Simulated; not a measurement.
# NC2H6, PBE: a self-consistent calculation at fixed positions

Program: an electronic-structure code (development build), plane waves with its own PAW datasets. The system is an isolated atom, molecule or cluster in a periodic box.

## Input

Lengths are in Å, energies in eV and positions fractional. Keys for the starting density, mixing and convergence are left out.

```yaml
crystal:
  lattice:
    - [11.336158, 0.0, 0.0]
    - [0.0, 12.85551, 0.0]
    - [0.0, 0.0, 10.935549]
  atoms:
    - { symbol: "N", position: [0.516062896, 0.431144454, 0.410198045] }
    - { symbol: C, position: [0.479236558, 0.479611316, 0.524850128] }
    - { symbol: C, position: [0.513158001, 0.592522475, 0.540017754], spin: 1.0 }
    - { symbol: H, position: [0.50201025, 0.361848803, 0.415584545] }
    - { symbol: H, position: [0.601874637, 0.449317148, 0.397270749] }
    - { symbol: H, position: [0.525473184, 0.433207436, 0.599290602] }
    - { symbol: H, position: [0.389970163, 0.473274999, 0.54216458] }
    - { symbol: H, position: [0.610029837, 0.598799138, 0.557142339] }
    - { symbol: H, position: [0.458706314, 0.638151197, 0.602729251] }
kpoints:
  mp_grid: { grid: [1, 1, 1], shift: [0.0, 0.0, 0.0] }
magnetization:
  spin_polarized: true
scf:
  occupations: { method: fermi_dirac }
hamiltonian:
  pseudopotentials: { kind: paw }
  xc: pbe
basis:
  ecutwfc: 420
```

## Result

- Free energy: -979.7947 eV per cell, -108.8661 eV per atom (its zero depends on the PAW datasets)
- Energy extrapolated to zero smearing: -979.7947 eV per cell
- Valence electrons: 19
- k-points at the start of the run: 1
- Spin: collinear
- Total spin moment of the cell: about 1.0 μB

Electrons near each atom are the smooth valence density's integral over a sphere (radii in Å: N 1.02, C 1.06, H 0.66). The spheres may overlap, only waves up to 11 Å⁻¹ are summed, and the values aren't ionic charges. The spin moments are the program's own, from other spheres that don't overlap.

| Atom | Electrons | Spin moment, μB |
|---|---|---|
| N 1 | 5.59 | 0.01 |
| C 2 | 4.76 | 0.00 |
| C 3 | 4.22 | 0.17 |
| H 4 | 1.20 | 0.00 |
| H 5 | 0.98 | 0.00 |
| H 6 | 0.83 | 0.03 |
| H 7 | 0.96 | 0.00 |
| H 8 | 0.84 | 0.00 |
| H 9 | 0.87 | 0.00 |

Long-wave Fourier components of the smooth valence density, as its integral over the cell times exp(-iG·r), in electrons:

| h k l | d, Å | Re | Im |
|---|---|---|---|
| 0 1 0 | 12.855 | -16.4 | -0.64 |
| 1 0 0 | 11.336 | -17.7 | 0.74 |
| 0 0 1 | 10.935 | -16.5 | -0.49 |
| 1 1 0 | 8.503 | 15.2 | 0.13 |
| 1 -1 0 | 8.503 | 15.3 | -1.24 |
| 0 1 1 | 8.329 | 11.9 | 0.85 |
| 0 1 -1 | 8.329 | 16.6 | -0.21 |
| 1 0 1 | 7.870 | 15.9 | -0.02 |
| 1 0 -1 | 7.870 | 14.8 | -1.09 |
| 1 1 1 | 6.712 | -11.4 | -0.80 |
| 1 1 -1 | 6.712 | -14.9 | 0.83 |
| 1 -1 1 | 6.712 | -16.1 | 0.46 |
| 1 -1 -1 | 6.712 | -10.7 | 1.06 |
| 0 2 0 | 6.428 | 10.1 | 1.76 |

This state isn't known to be the ground state.
